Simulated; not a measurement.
# AlCu2Mn, r2SCAN: a self-consistent calculation at fixed positions

Program: an electronic-structure code (development build), plane waves with its own PAW datasets. The cell matches entry 5910083 of the Crystallography Open Database, at 1.010 times its volume per atom.

## Input

Lengths are in Å, energies in eV and positions fractional. Keys for the starting density, mixing and convergence are left out.

```yaml
crystal:
  lattice:
    - [0.0, 2.985328, 2.985328]
    - [2.985328, 0.0, 2.985328]
    - [2.985328, 2.985328, 0.0]
  atoms:
    - { symbol: Al, position: [0.0, 0.0, 0.0] }
    - { symbol: Cu, position: [0.25, 0.25, 0.25] }
    - { symbol: Cu, position: [0.75, 0.75, 0.75] }
    - { symbol: Mn, position: [0.5, 0.5, 0.5] }
kpoints:
  mp_grid: { grid: [5, 5, 5], shift: [0.0, 0.0, 0.0] }
magnetization:
  spin_polarized: false
scf:
  occupations: { method: fermi_dirac }
  lower_state_search: "off"
hamiltonian:
  pseudopotentials: { kind: paw }
  xc: r2scan
basis:
  ecutwfc: 500
```

## Result

- Free energy: -17705.5842 eV per cell, -4426.3961 eV per atom (its zero depends on the PAW datasets)
- Energy extrapolated to zero smearing: -17705.4698 eV per cell
- Valence electrons: 56
- k-points at the start of the run: 10
- Spin: not polarised

Electrons near each atom are the smooth valence density's integral over a sphere (radii in Å: Al 1.40, Cu 1.40, Mn 1.40). The spheres may overlap, only waves up to 11 Å⁻¹ are summed, and the values aren't ionic charges.

| Atom | Electrons |
|---|---|
| Al 1 | 2.30 |
| Cu 2 | 18.81 |
| Cu 3 | 18.81 |
| Mn 4 | 14.54 |

Long-wave Fourier components of the smooth valence density, as its integral over the cell times exp(-iG·r), in electrons:

| h k l | d, Å | Re | Im |
|---|---|---|---|
| 1 1 1 | 3.447 | -10.4 | 0.00 |
| 0 0 1 | 3.447 | -10.4 | 0.00 |
| 0 1 0 | 3.447 | -10.4 | 0.00 |
| 1 0 0 | 3.447 | -10.4 | 0.00 |
| 0 1 1 | 2.985 | -18.2 | 0.00 |
| 1 0 1 | 2.985 | -18.2 | 0.00 |
| 1 1 0 | 2.985 | -18.2 | 0.00 |
| 1 2 1 | 2.111 | 31.4 | 0.00 |
| 2 1 1 | 2.111 | 31.4 | 0.00 |
| 1 1 2 | 2.111 | 31.4 | 0.00 |
| 1 -1 0 | 2.111 | 31.4 | 0.00 |
| 0 1 -1 | 2.111 | 31.4 | 0.00 |
| 1 0 -1 | 2.111 | 31.4 | 0.00 |
| 1 2 2 | 1.800 | -6.85 | 0.00 |

This state isn't known to be the ground state.
